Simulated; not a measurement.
# CuKNa2S2, a composed functional: a self-consistent calculation at fixed positions

Program: an electronic-structure code (development build), plane waves with its own PAW datasets. The cell is a known structure type with other elements put in, then strained and with its atoms displaced. It was generated, and needn't be a real material.

## Input

Lengths are in Å, energies in eV and positions fractional. Keys for the starting density, mixing and convergence are left out.

```yaml
crystal:
  lattice:
    - [0.004524, 4.7133, 0.095806]
    - [4.565279, 0.004524, 0.05385]
    - [2.217132, 2.23834, -5.645369]
  atoms:
    - { symbol: Cu, position: [0.052628, 0.988476, 0.986958], spin: 1.0 }
    - { symbol: K, position: [0.59424, 0.569526, 0.84798], spin: 0.0 }
    - { symbol: Na, position: [0.246723, 0.773629, 0.456708], spin: 0.0 }
    - { symbol: Na, position: [0.739106, 0.230231, 0.513128], spin: 0.0 }
    - { symbol: S, position: [0.840337, 0.803193, 0.315548], spin: 0.0 }
    - { symbol: S, position: [0.159735, 0.18915, 0.674374], spin: 0.0 }
kpoints:
  mp_grid: { grid: [2, 3, 2], shift: [0, 0, 0] }
magnetization:
  spin_polarized: true
scf:
  occupations: { method: fermi_dirac }
hamiltonian:
  pseudopotentials: { kind: paw }
  xc:
    exchange: pbe
    correlation: pbe
    exx: { coeff: 0.48, omega: 0.123 }
basis:
  ecutwfc: 420
```

## Result

The hybrid ran on the mesh above. Its free energy and density were then corrected to a 4×4×3 mesh, by adding the change that a PBE run showed between the two meshes.

- Free energy: -12946.3561 eV per cell, -2157.7260 eV per atom (its zero depends on the PAW datasets)
- Valence electrons: 58
- k-points at the start of the run: 8
- Spin: collinear, with every site's spin moment under 0.01 μB

Electrons near each atom are the smooth valence density's integral over a sphere (radii in Å: Cu 1.40, K 1.40, Na 1.40, S 1.32). The spheres may overlap, only waves up to 11 Å⁻¹ are summed, and the values aren't ionic charges.

| Atom | Electrons |
|---|---|
| Cu 1 | 19.76 |
| K 2 | 7.84 |
| Na 3 | 8.62 |
| Na 4 | 8.62 |
| S 5 | 5.87 |
| S 6 | 6.10 |

Long-wave Fourier components of the smooth valence density, as its integral over the cell times exp(-iG·r), in electrons:

| h k l | d, Å | Re | Im |
|---|---|---|---|
| 0 0 1 | 5.715 | 1.53 | 5.75 |
| 1 0 0 | 4.420 | 14.7 | -1.74 |
| 1 0 1 | 4.293 | 12.3 | -6.55 |
| 0 1 0 | 4.274 | 15.6 | 3.99 |
| 0 1 1 | 4.205 | 17.1 | -0.28 |
| 1 1 1 | 3.280 | 12.8 | -4.49 |
| 1 -1 0 | 3.276 | 11.7 | -7.72 |
| 1 0 -1 | 3.024 | 10.4 | -0.79 |
| 0 1 -1 | 2.960 | 4.24 | 5.22 |
| 1 0 2 | 2.904 | 12.0 | -6.44 |
| 1 1 0 | 2.903 | 26.4 | -7.55 |
| 0 1 2 | 2.892 | 5.88 | -2.37 |
| 0 0 2 | 2.858 | 21.5 | 9.08 |
| 1 -1 -1 | 2.857 | 26.6 | -11.4 |

This state isn't known to be the ground state.
